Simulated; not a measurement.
# Pb2Nb6, a composed functional: a self-consistent calculation at fixed positions

Program: an electronic-structure code (development build), plane waves with its own PAW datasets. The cell is disordered. It was generated, and needn't be a real material.

## Input

Lengths are in Å, energies in eV and positions fractional. Keys for the starting density, mixing and convergence are left out.

```yaml
crystal:
  lattice:
    - [5.918351, 0.492599, 0.863975]
    - [-0.324126, 4.458636, -0.522254]
    - [1.067608, -0.014601, 6.027443]
  atoms:
    - { symbol: Pb, position: [0.269953, 0.954389, 0.614894] }
    - { symbol: Pb, position: [0.516026, 0.461222, 0.472511] }
    - { symbol: Nb, position: [0.21978, 0.535257, 0.953204] }
    - { symbol: Nb, position: [0.031735, 0.442403, 0.591787] }
    - { symbol: Nb, position: [0.874172, 0.828453, 0.352729] }
    - { symbol: Nb, position: [0.681577, 0.685545, 0.004137] }
    - { symbol: Nb, position: [0.621375, 0.146089, 0.769186] }
    - { symbol: Nb, position: [0.301421, 0.087441, 0.193892] }
kpoints:
  mp_grid: { grid: [3, 4, 3], shift: [0.0, 0.5, 0.0] }
magnetization:
  spin_polarized: false
scf:
  occupations: { method: methfessel_paxton, width: 0.0143 }
  lower_state_search: "off"
hamiltonian:
  pseudopotentials: { kind: paw }
  xc: { exchange: slater, correlation: lda }
basis:
  ecutwfc: 420
```

## Result

- Free energy: -49850.9443 eV per cell, -6231.3680 eV per atom (its zero depends on the PAW datasets)
- Energy extrapolated to zero smearing: -49850.9443 eV per cell
- Valence electrons: 106
- k-points at the start of the run: 18
- Spin: not polarised

Electrons near each atom are the smooth valence density's integral over a sphere (radii in Å: Pb 1.40, Nb 1.40). The spheres may overlap, only waves up to 11 Å⁻¹ are summed, and the values aren't ionic charges.

| Atom | Electrons |
|---|---|
| Pb 1 | 12.68 |
| Pb 2 | 12.63 |
| Nb 3 | 11.53 |
| Nb 4 | 11.76 |
| Nb 5 | 11.57 |
| Nb 6 | 11.50 |
| Nb 7 | 11.79 |
| Nb 8 | 11.69 |

Long-wave Fourier components of the smooth valence density, as its integral over the cell times exp(-iG·r), in electrons:

| h k l | d, Å | Re | Im |
|---|---|---|---|
| 0 0 1 | 5.760 | -9.43 | 6.35 |
| 1 0 0 | 5.695 | -8.37 | -8.29 |
| 1 0 1 | 4.894 | -3.96 | -1.30 |
| 0 1 0 | 4.460 | -3.68 | 3.67 |
| 0 1 -1 | 3.780 | -9.44 | 9.67 |
| 1 1 0 | 3.575 | -10.7 | 3.94 |
| 1 0 -1 | 3.531 | -5.22 | 3.65 |
| 1 -1 0 | 3.451 | 4.12 | -10.4 |
| 1 -1 1 | 3.441 | -7.24 | -12.9 |
| 0 1 1 | 3.318 | 5.44 | 1.22 |
| 1 1 1 | 3.169 | -10.1 | 5.83 |
| 1 0 2 | 2.976 | -15.8 | -3.19 |
| 2 0 1 | 2.949 | -2.57 | -7.32 |
| 1 1 -1 | 2.921 | -5.07 | -0.94 |

This state isn't known to be the ground state.
